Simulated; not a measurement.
# N4Cl4Sr8, PBE: a self-consistent calculation at fixed positions

Program: an electronic-structure code (development build), plane waves with its own PAW datasets. The cell is a slab in vacuum. It was generated, and needn't be a real material.

## Input

Lengths are in Å, energies in eV and positions fractional. Keys for the starting density, mixing and convergence are left out.

```yaml
crystal:
  lattice:
    - [4.047554, 0.0, 0.0]
    - [-2.167657, 7.528522, 0.0]
    - [0.0, 0.0, 24.01952]
  atoms:
    - { symbol: "N", position: [0.748051, 0.437941, 0.08351] }
    - { symbol: "N", position: [0.214179, 0.344746, 0.216215] }
    - { symbol: "N", position: [0.591372, 0.237798, 0.356846] }
    - { symbol: "N", position: [0.017789, 0.117286, 0.500891] }
    - { symbol: Cl, position: [0.065641, 0.990953, 0.017251] }
    - { symbol: Cl, position: [0.501977, 0.880013, 0.161586] }
    - { symbol: Cl, position: [0.90527, 0.761506, 0.292306] }
    - { symbol: Cl, position: [0.287679, 0.681328, 0.421266] }
    - { symbol: Sr, position: [0.34559, 0.643761, 0.043538] }
    - { symbol: Sr, position: [0.754136, 0.522899, 0.185518] }
    - { symbol: Sr, position: [0.215009, 0.441274, 0.322316] }
    - { symbol: Sr, position: [0.635169, 0.331657, 0.452846] }
    - { symbol: Sr, position: [0.111869, 0.213844, 0.12686] }
    - { symbol: Sr, position: [0.564672, 0.090641, 0.263884] }
    - { symbol: Sr, position: [0.965966, 0.998332, 0.393032] }
    - { symbol: Sr, position: [0.322055, 0.879199, 0.539146] }
kpoints:
  mp_grid: { grid: [5, 3, 1], shift: [0.0, 0.5, 0.0] }
magnetization:
  spin_polarized: false
scf:
  occupations: { method: fermi_dirac }
  lower_state_search: "off"
hamiltonian:
  pseudopotentials: { kind: paw }
  xc: pbe
basis:
  ecutwfc: 420
```

## Result

- Free energy: -34224.9677 eV per cell, -2139.0605 eV per atom (its zero depends on the PAW datasets)
- Energy extrapolated to zero smearing: -34224.8763 eV per cell
- Valence electrons: 128
- k-points at the start of the run: 8
- Spin: not polarised

Electrons near each atom are the smooth valence density's integral over a sphere (radii in Å: N 1.02, Cl 1.28, Sr 1.40). The spheres may overlap, only waves up to 11 Å⁻¹ are summed, and the values aren't ionic charges.

| Atom | Electrons |
|---|---|
| N 1 | 4.53 |
| N 2 | 4.68 |
| N 3 | 4.68 |
| N 4 | 4.47 |
| Cl 5 | 6.16 |
| Cl 6 | 6.22 |
| Cl 7 | 6.24 |
| Cl 8 | 6.23 |
| Sr 9 | 7.96 |
| Sr 10 | 8.18 |
| Sr 11 | 8.09 |
| Sr 12 | 8.09 |
| Sr 13 | 8.11 |
| Sr 14 | 8.07 |
| Sr 15 | 8.05 |
| Sr 16 | 7.97 |

Long-wave Fourier components of the smooth valence density, as the integral over the cell of the density times exp(-iG·r), in electrons:

| h k l | d, Å | Re | Im |
|---|---|---|---|
| 0 0 1 | 24.020 | -11.6 | -71.9 |
| 0 0 2 | 12.010 | 7.84 | -2.11 |
| 0 0 3 | 8.007 | -5.74 | -15.4 |
| 0 1 0 | 7.529 | 3.63 | -7.53 |
| 0 1 1 | 7.184 | -20.0 | 10.3 |
| 0 1 -1 | 7.184 | 0.01 | -2.08 |
| 0 1 2 | 6.379 | 12.5 | 9.61 |
| 0 1 -2 | 6.379 | 5.98 | 3.49 |
| 0 0 4 | 6.005 | 4.79 | -5.15 |
| 0 1 3 | 5.485 | -4.62 | 12.8 |
| 0 1 -3 | 5.485 | 2.98 | -0.45 |
| 0 0 5 | 4.804 | 0.67 | -1.57 |
| 0 1 4 | 4.694 | 13.1 | 1.71 |
| 0 1 -4 | 4.694 | 0.12 | 7.48 |

This state isn't known to be the ground state.
